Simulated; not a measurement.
# Cu2F2, r2SCAN +U: a self-consistent calculation at fixed positions

Program: an electronic-structure code (development build), plane waves with its own PAW datasets. The cell matches entry 9008843 of the Crystallography Open Database, at 1.005 times its volume per atom.

## Input

Lengths are in Å, energies in eV and positions fractional. Keys for the starting density, mixing and convergence are left out.

```yaml
crystal:
  lattice:
    - [0.0, 2.13133541, 2.13133541]
    - [4.26267081, 0.0, 4.26267081]
    - [2.13133541, 2.13133541, 0.0]
  atoms:
    - { symbol: Cu, position: [0.0, 0.0, 0.0] }
    - { symbol: Cu, position: [0.0, 0.5, 0.0] }
    - { symbol: F, position: [0.25, 0.125, 0.25] }
    - { symbol: F, position: [0.25, 0.625, 0.25] }
kpoints:
  mp_grid: { grid: [7, 4, 7], shift: [0.0, 0.5, 0.0] }
magnetization:
  spin_polarized: true
scf:
  occupations: { method: fermi_dirac }
hamiltonian:
  pseudopotentials: { kind: paw }
  xc: r2scan
  hubbard:
    projectors: all-electron-ortho-atomic
    sites: [{ species: Cu, l: d, u_eff: 7.0 }]
basis:
  ecutwfc: 500
```

## Result

- Free energy: -14877.0269 eV per cell, -3719.2567 eV per atom (its zero depends on the PAW datasets)
- Energy extrapolated to zero smearing: -14877.0256 eV per cell
- Valence electrons: 52
- k-points at the start of the run: 56
- Spin: collinear, with every site's spin moment under 0.01 μB

Electrons near each atom are the smooth valence density's integral over a sphere (radii in Å: Cu 1.40, F 0.96). The spheres may overlap, only waves up to 11 Å⁻¹ are summed, and the values aren't ionic charges.

| Atom | Electrons |
|---|---|
| Cu 1 | 19.73 |
| Cu 2 | 19.73 |
| F 3 | 6.87 |
| F 4 | 6.87 |

Long-wave Fourier components of the smooth valence density, as its integral over the cell times exp(-iG·r), in electrons:

| h k l | d, Å | Re | Im |
|---|---|---|---|
| 0 0 1 | 2.461 | 26.7 | -9.62 |
| 1 0 0 | 2.461 | 26.7 | -9.62 |
| 1 2 1 | 2.461 | 26.7 | 9.62 |
| 0 2 0 | 2.461 | 26.7 | -9.62 |
| 1 2 0 | 2.131 | 15.8 | 0.00 |
| 0 2 1 | 2.131 | 15.8 | 0.00 |
| 1 0 1 | 2.131 | 15.8 | 0.00 |
| 1 0 -1 | 1.507 | 23.1 | 0.00 |
| 1 2 2 | 1.507 | 23.1 | 0.00 |
| 2 2 1 | 1.507 | 23.1 | 0.00 |
| 0 2 -1 | 1.507 | 23.1 | 0.00 |
| 1 4 1 | 1.507 | 23.1 | 0.00 |
| 1 -2 0 | 1.507 | 23.1 | 0.00 |
| 0 2 2 | 1.285 | 14.2 | 3.98 |

This state isn't known to be the ground state.
